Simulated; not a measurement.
# Ir2, a composed functional: a self-consistent calculation at fixed positions

Program: an electronic-structure code (development build), plane waves with its own PAW datasets. The system is an isolated atom, molecule or cluster in a periodic box.

## Input

Lengths are in Å, energies in eV and positions fractional. Keys for the starting density, mixing and convergence are left out.

```yaml
crystal:
  lattice:
    - [9.860497, 0.0, 0.0]
    - [0.0, 10.184503, 0.0]
    - [0.0, 0.0, 13.417007]
  atoms:
    - { symbol: Ir, position: [0.18843, 0.574526, 0.24003] }
    - { symbol: Ir, position: [0.338503, 0.684823, 0.483068] }
kpoints:
  mp_grid: { grid: [1, 1, 1], shift: [0.0, 0.0, 0.0] }
magnetization:
  spin_polarized: false
scf:
  occupations: { method: fermi_dirac }
  lower_state_search: "off"
hamiltonian:
  pseudopotentials: { kind: paw }
  xc: { exchange: r2scan, correlation: pbe }
basis:
  ecutwfc: 500
```

## Result

- Free energy: -23875.6983 eV per cell, -11937.8491 eV per atom (its zero depends on the PAW datasets)
- Energy extrapolated to zero smearing: -23875.3541 eV per cell
- Valence electrons: 34
- k-points at the start of the run: 1
- Spin: not polarised

Electrons near each atom are the smooth valence density's integral over a sphere (radii in Å: Ir 1.40). The spheres may overlap, only waves up to 11 Å⁻¹ are summed, and the values aren't ionic charges.

| Atom | Electrons |
|---|---|
| Ir 1 | 15.35 |
| Ir 2 | 15.35 |

Long-wave Fourier components of the smooth valence density, as its integral over the cell times exp(-iG·r), in electrons:

| h k l | d, Å | Re | Im |
|---|---|---|---|
| 0 0 1 | 13.417 | -15.4 | -18.3 |
| 0 1 0 | 10.184 | -20.8 | 22.1 |
| 1 0 0 | 9.861 | -2.42 | -28.6 |
| 0 1 1 | 8.112 | 14.1 | 0.78 |
| 0 1 -1 | 8.112 | -3.25 | -28.5 |
| 1 0 1 | 7.946 | -7.39 | 7.39 |
| 1 0 -1 | 7.946 | 24.4 | 17.3 |
| 1 1 0 | 7.084 | 16.4 | 13.0 |
| 1 -1 0 | 7.084 | -20.2 | 22.6 |
| 0 0 2 | 6.708 | -0.26 | 1.51 |
| 1 1 1 | 6.265 | 0.00 | 0.10 |
| 1 1 -1 | 6.265 | -29.1 | 5.84 |
| 1 -1 1 | 6.265 | 18.8 | 0.55 |
| 1 -1 -1 | 6.265 | -3.33 | -23.6 |

A later search on this cell and these settings reached a state 43 meV per atom lower, so the state above isn't the ground state.
